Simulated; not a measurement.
# O6Rb2Na4Si2, PBEsol: a self-consistent calculation at fixed positions

Program: an electronic-structure code (development build), plane waves with its own PAW datasets. The cell is a known structure type with other elements put in, at an estimated volume. It was generated, and needn't be a real material.

## Input

Lengths are in Å, energies in eV and positions fractional. Keys for the starting density, mixing and convergence are left out.

```yaml
crystal:
  lattice:
    - [6.268674, 0.0, 0.0]
    - [0.0, 5.805653, 0.0]
    - [0.0, 0.0, 5.671755]
  atoms:
    - { symbol: O, position: [0.25, 0.9589, 0.6551] }
    - { symbol: O, position: [0.25, 0.5411, 0.6551] }
    - { symbol: O, position: [0.75, 0.0411, 0.3449] }
    - { symbol: O, position: [0.75, 0.4589, 0.3449] }
    - { symbol: Rb, position: [0.75, 0.75, 0.887] }
    - { symbol: Rb, position: [0.25, 0.25, 0.113] }
    - { symbol: O, position: [0.25, 0.75, 0.034] }
    - { symbol: O, position: [0.75, 0.25, 0.966] }
    - { symbol: Na, position: [0.4818, 0.75, 0.3632] }
    - { symbol: Na, position: [0.0182, 0.75, 0.3632] }
    - { symbol: Na, position: [0.9818, 0.25, 0.6368] }
    - { symbol: Na, position: [0.5182, 0.25, 0.6368] }
    - { symbol: Si, position: [0.25, 0.75, 0.787] }
    - { symbol: Si, position: [0.75, 0.25, 0.213] }
kpoints:
  mp_grid: { grid: [3, 3, 3], shift: [0.5, 0.0, 0.5] }
magnetization:
  spin_polarized: false
scf:
  occupations: { method: fermi_dirac }
  lower_state_search: "off"
hamiltonian:
  pseudopotentials: { kind: paw }
  xc: pbesol
basis:
  ecutwfc: 420
```

## Result

- Free energy: -16948.3784 eV per cell, -1210.5985 eV per atom (its zero depends on the PAW datasets)
- Energy extrapolated to zero smearing: -16948.3370 eV per cell
- Valence electrons: 98
- k-points at the start of the run: 8
- Spin: not polarised

Electrons near each atom are the smooth valence density's integral over a sphere (radii in Å: O 0.95, Rb 1.40, Na 1.40, Si 1.40). The spheres may overlap, only waves up to 11 Å⁻¹ are summed, and the values aren't ionic charges.

| Atom | Electrons |
|---|---|
| O 1 | 5.94 |
| O 2 | 5.94 |
| O 3 | 5.94 |
| O 4 | 5.94 |
| Rb 5 | 7.51 |
| Rb 6 | 7.51 |
| O 7 | 5.97 |
| O 8 | 5.97 |
| Na 9 | 8.42 |
| Na 10 | 8.42 |
| Na 11 | 8.42 |
| Na 12 | 8.42 |
| Si 13 | 9.77 |
| Si 14 | 9.77 |

Long-wave Fourier components of the smooth valence density, as its integral over the cell times exp(-iG·r), in electrons:

| h k l | d, Å | Re | Im |
|---|---|---|---|
| 0 0 1 | 5.672 | -10.8 | 0.00 |
| 1 1 0 | 4.260 | 11.9 | 0.00 |
| 1 -1 0 | 4.260 | -11.9 | 0.00 |
| 1 0 1 | 4.206 | 9.06 | 0.00 |
| 1 0 -1 | 4.206 | -9.06 | 0.00 |
| 0 1 1 | 4.057 | 9.19 | 0.00 |
| 0 1 -1 | 4.057 | -9.19 | 0.00 |
| 1 1 1 | 3.406 | -1.95 | 0.00 |
| 1 1 -1 | 3.406 | -1.95 | 0.00 |
| 1 -1 1 | 3.406 | 1.95 | 0.00 |
| 1 -1 -1 | 3.406 | 1.95 | 0.00 |
| 2 0 0 | 3.134 | -12.7 | 0.00 |
| 0 2 0 | 2.903 | -29.4 | 0.00 |
| 0 0 2 | 2.836 | -2.60 | 0.00 |

This state isn't known to be the ground state.
